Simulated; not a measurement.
# Ag2O, r2SCAN: a self-consistent calculation at fixed positions

Program: an electronic-structure code (development build), plane waves with its own PAW datasets. The cell is a known structure type with other elements put in, at an estimated volume. It was generated, and needn't be a real material.

## Input

Lengths are in Å, energies in eV and positions fractional. Keys for the starting density, mixing and convergence are left out.

```yaml
crystal:
  lattice:
    - [0.0, 3.341057, 0.0]
    - [3.341057, 0.0, 0.0]
    - [1.670529, 1.670529, -4.168809]
  atoms:
    - { symbol: Ag, position: [0.326, 0.326, 0.348] }
    - { symbol: Ag, position: [0.674, 0.674, 0.652] }
    - { symbol: O, position: [0.0, 0.0, 0.0] }
kpoints:
  mp_grid: { grid: [6, 6, 4], shift: [0.5, 0.5, 0.0] }
magnetization:
  spin_polarized: false
scf:
  occupations: { method: fermi_dirac }
  lower_state_search: "off"
hamiltonian:
  pseudopotentials: { kind: paw }
  xc: r2scan
basis:
  ecutwfc: 500
```

## Result

- Free energy: -15773.0418 eV per cell, -5257.6806 eV per atom (its zero depends on the PAW datasets)
- Energy extrapolated to zero smearing: -15773.0178 eV per cell
- Valence electrons: 44
- k-points at the start of the run: 45
- Spin: not polarised

Electrons near each atom are the smooth valence density's integral over a sphere (radii in Å: Ag 1.40, O 0.95). The spheres may overlap, only waves up to 11 Å⁻¹ are summed, and the values aren't ionic charges.

| Atom | Electrons |
|---|---|
| Ag 1 | 17.98 |
| Ag 2 | 17.98 |
| O 3 | 5.36 |

Long-wave Fourier components of the smooth valence density, as the integral over the cell of the density times exp(-iG·r), in electrons:

| h k l | d, Å | Re | Im |
|---|---|---|---|
| 0 0 1 | 4.169 | -12.3 | 0.00 |
| 0 1 0 | 3.101 | -7.31 | 0.00 |
| 1 0 0 | 3.101 | -7.31 | 0.00 |
| 0 1 1 | 3.101 | -7.31 | 0.00 |
| 1 0 1 | 3.101 | -7.31 | 0.00 |
| 1 -1 0 | 2.362 | 24.1 | 0.00 |
| 1 1 1 | 2.362 | 24.1 | 0.00 |
| 0 1 2 | 2.137 | 21.4 | 0.00 |
| 1 0 2 | 2.137 | 21.4 | 0.00 |
| 0 1 -1 | 2.137 | 21.4 | 0.00 |
| 1 0 -1 | 2.137 | 21.4 | 0.00 |
| 0 0 2 | 2.084 | -2.67 | 0.00 |
| 1 1 0 | 2.055 | -7.13 | 0.00 |
| 1 1 2 | 2.055 | -7.12 | 0.00 |

This state isn't known to be the ground state.
